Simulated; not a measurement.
# TlCrF4, RPBE +U with spin-orbit coupling: a self-consistent calculation at fixed positions

Program: an electronic-structure code (development build), plane waves with its own PAW datasets. The cell is a known structure type with other elements put in, at an estimated volume. It was generated, and needn't be a real material.

## Input

Lengths are in Å, energies in eV and positions fractional. Keys for the starting density, mixing and convergence are left out.

```yaml
crystal:
  lattice:
    - [3.589653, 0.0, 0.0]
    - [0.0, 3.589653, 0.0]
    - [0.0, 0.0, 6.319615]
  atoms:
    - { symbol: Tl, position: [0.0, 0.0, 0.0] }
    - { symbol: Cr, position: [0.5, 0.5, 0.5], spin: 3, spin_axis: [0.0, 0.0, 1.0] }
    - { symbol: F, position: [0.5, 0.0, 0.5] }
    - { symbol: F, position: [0.0, 0.5, 0.5] }
    - { symbol: F, position: [0.5, 0.5, 0.21] }
    - { symbol: F, position: [0.5, 0.5, 0.79] }
kpoints:
  mp_grid: { grid: [5, 5, 3], shift: [0.0, 0.0, 0.0] }
magnetization:
  noncollinear: true
  spin_orbit: true
scf:
  occupations: { method: fermi_dirac, width: 0.0378 }
hamiltonian:
  pseudopotentials: { kind: paw_fr }
  xc: rpbe
  hubbard:
    projectors: all-electron-ortho-atomic
    sites: [{ species: Cr, l: d, u_eff: 2.55 }]
basis:
  ecutwfc: 420
```

## Result

- Free energy: -18119.5051 eV per cell, -3019.9175 eV per atom (its zero depends on the PAW datasets)
- Energy extrapolated to zero smearing: -18119.5051 eV per cell
- Valence electrons: 55
- k-points at the start of the run: 12
- Spin: spinor wavefunctions
- Total spin moment of the cell: about (0.0, 0.0, 3.0) μB

Electrons near each atom are the smooth valence density's integral over a sphere (radii in Å: Tl 1.40, Cr 1.40, F 0.96). The spheres may overlap, only waves up to 11 Å⁻¹ are summed, and the values aren't ionic charges. The spin moments are the program's own, under a smooth weight round each atom that overlaps its neighbours', so an atom can show some of a neighbour's spin and they needn't add up to the total.

| Atom | Electrons | Spin moment (x, y, z), μB |
|---|---|---|
| Tl 1 | 11.12 | 0.00, 0.00, 0.00 |
| Cr 2 | 15.62 | 0.00, 0.00, 2.57 |
| F 3 | 6.88 | 0.00, 0.00, 0.51 |
| F 4 | 6.88 | 0.00, 0.00, 0.51 |
| F 5 | 6.76 | 0.00, 0.00, 0.22 |
| F 6 | 6.76 | 0.00, 0.00, 0.22 |

Eigenvalues of the Hubbard occupation matrices (spin and orbital together):

- Cr 2 3d: 0.10 0.10 0.10 0.21 0.23 0.24 0.28 0.98 0.98 0.98

Long-wave Fourier components of the smooth valence density, as its integral over the cell times exp(-iG·r), in electrons:

| h k l | d, Å | Re | Im |
|---|---|---|---|
| 0 0 1 | 6.320 | -11.4 | 0.00 |
| 0 1 0 | 3.590 | -14.0 | 0.00 |
| 1 0 0 | 3.590 | -14.0 | 0.00 |
| 0 0 2 | 3.160 | 18.2 | 0.00 |
| 0 1 1 | 3.121 | 13.9 | 0.00 |
| 0 1 -1 | 3.121 | 13.9 | 0.00 |
| 1 0 1 | 3.121 | 13.9 | 0.00 |
| 1 0 -1 | 3.121 | 13.9 | 0.00 |
| 1 1 0 | 2.538 | 13.9 | 0.00 |
| 1 -1 0 | 2.538 | 13.9 | 0.00 |
| 0 1 2 | 2.372 | 5.68 | 0.00 |
| 0 1 -2 | 2.372 | 5.68 | 0.00 |
| 1 0 2 | 2.372 | 5.68 | 0.00 |
| 1 0 -2 | 2.372 | 5.68 | 0.00 |

This state isn't known to be the ground state.
